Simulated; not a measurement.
# Ca2Ti2O6, r2SCAN +U: a self-consistent calculation at fixed positions

Program: an electronic-structure code (development build), plane waves with its own PAW datasets. The cell matches entry 1011210 of the Crystallography Open Database, at 1.003 times its volume per atom.

## Input

Lengths are in Å, energies in eV and positions fractional. Keys for the starting density, mixing and convergence are left out.

```yaml
crystal:
  lattice:
    - [2.65376757, 2.68580098, 0.0]
    - [2.65376757, -2.68580098, 0.0]
    - [0.0, 0.0, -7.56188617]
  atoms:
    - { symbol: Ca, position: [0.5, 0.5, 0.0] }
    - { symbol: Ca, position: [0.5, 0.5, 0.5] }
    - { symbol: Ti, position: [0.0, 0.0, 0.25] }
    - { symbol: Ti, position: [0.0, 0.0, 0.75] }
    - { symbol: O, position: [0.0, 0.0, 0.0] }
    - { symbol: O, position: [0.0, 0.0, 0.5] }
    - { symbol: O, position: [0.5, 0.0, 0.25] }
    - { symbol: O, position: [0.5, 0.0, 0.75] }
    - { symbol: O, position: [0.0, 0.5, 0.25] }
    - { symbol: O, position: [0.0, 0.5, 0.75] }
kpoints:
  mp_grid: { grid: [5, 5, 3], shift: [0.0, 0.0, 0.0] }
magnetization:
  spin_polarized: false
scf:
  occupations: { method: fermi_dirac }
hamiltonian:
  pseudopotentials: { kind: paw }
  xc: r2scan
  hubbard:
    projectors: all-electron-ortho-atomic
    sites: [{ species: Ti, l: d, u_eff: 2.84 }]
basis:
  ecutwfc: 500
```

## Result

- Free energy: -12076.6251 eV per cell, -1207.6625 eV per atom (its zero depends on the PAW datasets)
- Energy extrapolated to zero smearing: -12076.6251 eV per cell
- Valence electrons: 80
- k-points at the start of the run: 18
- Spin: not polarised

Electrons near each atom are the smooth valence density's integral over a sphere (radii in Å: Ca 1.40, Ti 1.40, O 0.95). The spheres may overlap, only waves up to 11 Å⁻¹ are summed, and the values aren't ionic charges.

| Atom | Electrons |
|---|---|
| Ca 1 | 8.38 |
| Ca 2 | 8.38 |
| Ti 3 | 12.64 |
| Ti 4 | 12.64 |
| O 5 | 5.85 |
| O 6 | 5.85 |
| O 7 | 5.86 |
| O 8 | 5.86 |
| O 9 | 5.86 |
| O 10 | 5.86 |

Eigenvalues of the Hubbard occupation matrices (for one spin):

- Ti 3 3d: 0.17 0.17 0.17 0.30 0.30
- Ti 4 3d: 0.17 0.17 0.17 0.30 0.30

Long-wave Fourier components of the smooth valence density, as the integral over the cell of the density times exp(-iG·r), in electrons:

| h k l | d, Å | Re | Im |
|---|---|---|---|
| 0 0 2 | 3.781 | -13.6 | 0.00 |
| 0 1 0 | 3.775 | 13.6 | 0.00 |
| 1 0 0 | 3.775 | 13.6 | 0.00 |
| 1 -1 0 | 2.686 | 14.6 | 0.00 |
| 0 1 2 | 2.672 | -14.6 | 0.00 |
| 0 1 -2 | 2.672 | -14.6 | 0.00 |
| 1 0 2 | 2.672 | -14.6 | 0.00 |
| 1 0 -2 | 2.672 | -14.6 | 0.00 |
| 1 1 0 | 2.654 | 14.5 | 0.00 |
| 1 -1 2 | 2.190 | 18.3 | 0.00 |
| 1 -1 -2 | 2.190 | 18.3 | 0.00 |
| 1 1 2 | 2.172 | 18.1 | 0.00 |
| 1 1 -2 | 2.172 | 18.1 | 0.00 |
| 0 0 4 | 1.891 | 32.4 | 0.00 |

This state isn't known to be the ground state.
